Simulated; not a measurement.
# La2O6Mn2, r2SCAN: a self-consistent calculation at fixed positions

Program: an electronic-structure code (development build), plane waves with its own PAW datasets. The cell is a slab in vacuum. It was generated, and needn't be a real material.

## Input

Lengths are in Å, energies in eV and positions fractional. Keys for the starting density, mixing and convergence are left out.

```yaml
crystal:
  lattice:
    - [5.523962, 0.0, 0.0]
    - [2.708243, -4.826419, 0.0]
    - [0.0, 0.0, 15.952727]
  atoms:
    - { symbol: La, position: [0.827379, 0.888698, 0.107338] }
    - { symbol: La, position: [0.554243, 0.523636, 0.249717] }
    - { symbol: O, position: [0.97859, 0.102801, 0.246145] }
    - { symbol: O, position: [0.876604, 0.371607, 0.07018] }
    - { symbol: O, position: [0.362858, 0.846925, 0.107758] }
    - { symbol: O, position: [0.426217, 0.290056, 0.076858] }
    - { symbol: O, position: [0.498975, 0.0129, 0.253951] }
    - { symbol: O, position: [0.013915, 0.578763, 0.223003] }
    - { symbol: Mn, position: [0.208845, 0.185019, 0.173264] }
    - { symbol: Mn, position: [0.529316, 0.58074, 0.016044] }
kpoints:
  mp_grid: { grid: [4, 4, 1], shift: [0.5, 0.5, 0.0] }
magnetization:
  spin_polarized: false
scf:
  occupations: { method: fermi_dirac }
  lower_state_search: "off"
hamiltonian:
  pseudopotentials: { kind: paw }
  xc: r2scan
basis:
  ecutwfc: 500
```

## Result

- Free energy: -23749.4376 eV per cell, -2374.9438 eV per atom (its zero depends on the PAW datasets)
- Energy extrapolated to zero smearing: -23749.2141 eV per cell
- Valence electrons: 88
- k-points at the start of the run: 8
- Spin: not polarised

Electrons near each atom are the smooth valence density's integral over a sphere (radii in Å: La 1.40, O 0.95, Mn 1.40). The spheres may overlap, only waves up to 11 Å⁻¹ are summed, and the values aren't ionic charges.

| Atom | Electrons |
|---|---|
| La 1 | 8.17 |
| La 2 | 8.03 |
| O 3 | 5.60 |
| O 4 | 5.57 |
| O 5 | 5.66 |
| O 6 | 5.59 |
| O 7 | 5.57 |
| O 8 | 5.59 |
| Mn 9 | 14.98 |
| Mn 10 | 14.46 |

Long-wave Fourier components of the smooth valence density, as its integral over the cell times exp(-iG·r), in electrons:

| h k l | d, Å | Re | Im |
|---|---|---|---|
| 0 0 1 | 15.953 | 46.1 | -58.5 |
| 0 0 2 | 7.976 | -10.5 | -40.4 |
| 0 0 3 | 5.318 | -6.97 | -1.41 |
| 0 1 0 | 4.826 | -4.40 | -6.05 |
| 1 0 0 | 4.817 | -11.4 | -3.99 |
| 1 1 0 | 4.771 | -0.85 | -16.9 |
| 0 1 1 | 4.620 | -16.1 | -5.21 |
| 0 1 -1 | 4.620 | 0.53 | 4.41 |
| 1 0 1 | 4.612 | -17.1 | -0.57 |
| 1 0 -1 | 4.612 | -4.51 | -0.74 |
| 1 1 1 | 4.571 | -5.45 | -2.70 |
| 1 1 -1 | 4.571 | 12.4 | -17.9 |
| 0 1 2 | 4.129 | -19.7 | 5.03 |
| 0 1 -2 | 4.129 | -7.43 | 12.1 |

This state isn't known to be the ground state.
